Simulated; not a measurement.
# Th2H4, BLYP: a self-consistent calculation at fixed positions

Program: an electronic-structure code (development build), plane waves with its own PAW datasets. The cell is strained, with displaced atoms. It was generated, and needn't be a real material.

## Input

Lengths are in Å, energies in eV and positions fractional. Keys for the starting density, mixing and convergence are left out.

```yaml
crystal:
  lattice:
    - [-4.110993, -0.030051, 4.975633]
    - [2.001677, -2.029408, 2.456195]
    - [2.023496, 2.042997, 2.449485]
  atoms:
    - { symbol: Th, position: [0.997239, 0.066226, 0.006989] }
    - { symbol: Th, position: [0.555763, 0.541513, 0.461527] }
    - { symbol: H, position: [0.101393, 0.622398, 0.629244] }
    - { symbol: H, position: [0.57466, 0.138506, 0.162287] }
    - { symbol: H, position: [0.380668, 0.897127, 0.889092] }
    - { symbol: H, position: [0.837085, 0.345183, 0.423296] }
kpoints:
  mp_grid: { grid: [3, 5, 5], shift: [0.0, 0.5, 0.0] }
magnetization:
  spin_polarized: false
scf:
  occupations: { method: cold, width: 0.0133 }
  lower_state_search: "off"
hamiltonian:
  pseudopotentials: { kind: paw }
  xc: blyp
basis:
  ecutwfc: 420
```

## Result

- Free energy: -26595.3968 eV per cell, -4432.5661 eV per atom (its zero depends on the PAW datasets)
- Energy extrapolated to zero smearing: -26595.3967 eV per cell
- Valence electrons: 28
- k-points at the start of the run: 38
- Spin: not polarised

Electrons near each atom are the smooth valence density's integral over a sphere (radii in Å: Th 1.40, H 0.66). The spheres may overlap, only waves up to 11 Å⁻¹ are summed, and the values aren't ionic charges.

| Atom | Electrons |
|---|---|
| Th 1 | 8.58 |
| Th 2 | 8.70 |
| H 3 | 0.72 |
| H 4 | 0.76 |
| H 5 | 0.68 |
| H 6 | 0.82 |

Long-wave Fourier components of the smooth valence density, as its integral over the cell times exp(-iG·r), in electrons:

| h k l | d, Å | Re | Im |
|---|---|---|---|
| 1 0 0 | 6.334 | 0.26 | 3.33 |
| 0 0 1 | 3.418 | -0.10 | -1.33 |
| 0 1 0 | 3.399 | -0.17 | -0.93 |
| 2 0 0 | 3.167 | 7.74 | -2.44 |
| 1 1 0 | 3.147 | 7.06 | -3.92 |
| 1 0 1 | 3.137 | 7.93 | -0.52 |
| 0 1 1 | 3.114 | 7.70 | -1.82 |
| 1 1 1 | 3.034 | -0.29 | -0.54 |
| 1 0 -1 | 2.893 | 3.82 | -2.76 |
| 1 -1 0 | 2.863 | 3.78 | 0.65 |
| 1 -1 -1 | 2.603 | 0.18 | 2.11 |
| 2 1 1 | 2.470 | 1.58 | -3.15 |
| 2 1 0 | 2.460 | 1.29 | 1.50 |
| 2 0 1 | 2.444 | 0.45 | 1.13 |

This state isn't known to be the ground state.
